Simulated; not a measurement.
# TbB2Os2, PBE: a self-consistent calculation at fixed positions

Program: an electronic-structure code (development build), plane waves with its own PAW datasets. The cell is a known structure type with other elements put in, at an estimated volume. It was generated, and needn't be a real material.

## Input

Lengths are in Å, energies in eV and positions fractional. Keys for the starting density, mixing and convergence are left out.

```yaml
crystal:
  lattice:
    - [0.0, 3.9144997, 0.0]
    - [3.9144997, 0.0, 0.0]
    - [1.95724985, 1.95724985, -4.56617171]
  atoms:
    - { symbol: Tb, position: [0.0, 0.0, 0.0], spin: 6, spin_axis: [-0.91608, 0.39436, 0.07268] }
    - { symbol: B, position: [0.375, 0.375, 0.25] }
    - { symbol: B, position: [0.625, 0.625, 0.75] }
    - { symbol: Os, position: [0.75, 0.25, 0.5], spin: 2, spin_axis: [-0.75537, 0.58618, -0.29292] }
    - { symbol: Os, position: [0.25, 0.75, 0.5], spin: 2, spin_axis: [-0.24511, -0.84691, 0.47187] }
kpoints:
  mp_grid: { grid: [5, 5, 4], shift: [0.0, 0.0, 0.0] }
magnetization:
  noncollinear: true
  spin_orbit: false
scf:
  occupations: { method: gaussian, width: 0.047 }
hamiltonian:
  pseudopotentials: { kind: paw }
  xc: pbe
basis:
  ecutwfc: 420
```

## Result

- Free energy: -33026.0993 eV per cell, -6605.2199 eV per atom (its zero depends on the PAW datasets)
- Energy extrapolated to zero smearing: -33026.0964 eV per cell
- Valence electrons: 57
- k-points at the start of the run: 55
- Spin: spinor wavefunctions
- Total spin moment of the cell: about (-5.4, 2.3, 0.4) μB

Electrons near each atom are the smooth valence density's integral over a sphere (radii in Å: Tb 1.40, B 1.15, Os 1.40). The spheres may overlap, only waves up to 11 Å⁻¹ are summed, and the values aren't ionic charges. The spin moments are the program's own, under a smooth weight round each atom that overlaps its neighbours', so an atom can show some of a neighbour's spin and they needn't add up to the total.

| Atom | Electrons | Spin moment (x, y, z), μB |
|---|---|---|
| Tb 1 | 16.86 | -5.26, 2.27, 0.42 |
| B 2 | 2.87 | 0.00, 0.00, 0.00 |
| B 3 | 2.87 | 0.00, 0.00, 0.00 |
| Os 4 | 15.12 | 0.02, -0.01, 0.00 |
| Os 5 | 15.12 | 0.02, -0.01, 0.00 |

Long-wave Fourier components of the smooth valence density, as its integral over the cell times exp(-iG·r), in electrons:

| h k l | d, Å | Re | Im |
|---|---|---|---|
| 0 0 1 | 4.566 | -9.94 | 0.00 |
| 0 1 0 | 3.598 | 10.6 | 0.00 |
| 0 1 1 | 3.598 | 10.6 | 0.00 |
| 1 0 0 | 3.598 | 10.6 | 0.00 |
| 1 0 1 | 3.598 | 10.6 | 0.00 |
| 1 1 1 | 2.768 | -3.46 | 0.00 |
| 1 -1 0 | 2.768 | -3.45 | 0.00 |
| 0 1 2 | 2.403 | 10.6 | 0.00 |
| 0 1 -1 | 2.403 | 10.6 | 0.00 |
| 1 0 2 | 2.403 | 10.6 | 0.00 |
| 1 0 -1 | 2.403 | 10.6 | 0.00 |
| 1 1 0 | 2.367 | 22.7 | 0.00 |
| 1 1 2 | 2.367 | 22.7 | 0.00 |
| 1 -1 1 | 2.367 | 22.7 | 0.00 |

This state isn't known to be the ground state. An open f shell has many self-consistent states, and a run often ends in a higher one.
